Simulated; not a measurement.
# Br4, a composed functional: a self-consistent calculation at fixed positions

Program: an electronic-structure code (development build), plane waves with its own PAW datasets. The cell is a known structure type with other elements put in, at an estimated volume. It was generated, and needn't be a real material.

## Input

Lengths are in Å, energies in eV and positions fractional. Keys for the starting density, mixing and convergence are left out.

```yaml
crystal:
  lattice:
    - [3.280111, 2.348598, 0.0]
    - [3.280111, -2.348598, 0.0]
    - [0.0, 0.0, -8.620996]
  atoms:
    - { symbol: Br, position: [0.1219, 0.8781, 0.8985] }
    - { symbol: Br, position: [0.3781, 0.6219, 0.3985] }
    - { symbol: Br, position: [0.8781, 0.1219, 0.1015] }
    - { symbol: Br, position: [0.6219, 0.3781, 0.6015] }
kpoints:
  mp_grid: { grid: [3, 3, 1], shift: [0, 0, 0] }
magnetization:
  spin_polarized: false
scf:
  occupations: { method: fermi_dirac }
hamiltonian:
  pseudopotentials: { kind: paw }
  xc: { preset: r2scan0, exx: 0.232 }
basis:
  ecutwfc: 500
```

## Result

The hybrid ran on the mesh above. Its free energy and density were then corrected to a 5×5×2 mesh, by adding the change that an r2SCAN run showed between the two meshes.

- Free energy: -11168.4020 eV per cell, -2792.1005 eV per atom (its zero depends on the PAW datasets)
- Valence electrons: 28
- k-points at the start of the run: 4
- Spin: not polarised

Electrons near each atom are the smooth valence density's integral over a sphere (radii in Å: Br 1.40). The spheres may overlap, only waves up to 11 Å⁻¹ are summed, and the values aren't ionic charges.

| Atom | Electrons |
|---|---|
| Br 1 | 6.27 |
| Br 2 | 6.27 |
| Br 3 | 6.27 |
| Br 4 | 6.27 |

Long-wave Fourier components of the smooth valence density, as its integral over the cell times exp(-iG·r), in electrons:

| h k l | d, Å | Re | Im |
|---|---|---|---|
| 0 0 2 | 4.311 | 5.26 | 0.00 |
| 0 1 1 | 3.492 | 8.10 | 0.00 |
| 0 1 -1 | 3.492 | 8.10 | 0.00 |
| 1 0 1 | 3.492 | 8.10 | 0.00 |
| 1 0 -1 | 3.492 | 8.10 | 0.00 |
| 1 1 0 | 3.280 | 12.6 | 0.00 |
| 0 1 2 | 2.858 | -6.82 | 0.00 |
| 0 1 -2 | 2.858 | 6.82 | 0.00 |
| 1 0 2 | 2.858 | 6.82 | 0.00 |
| 1 0 -2 | 2.858 | -6.82 | 0.00 |
| 1 1 2 | 2.610 | 2.52 | 0.00 |
| 1 1 -2 | 2.610 | 2.52 | 0.00 |
| 1 -1 0 | 2.349 | 0.41 | 0.00 |
| 0 1 3 | 2.296 | -1.82 | 0.00 |

This state isn't known to be the ground state.
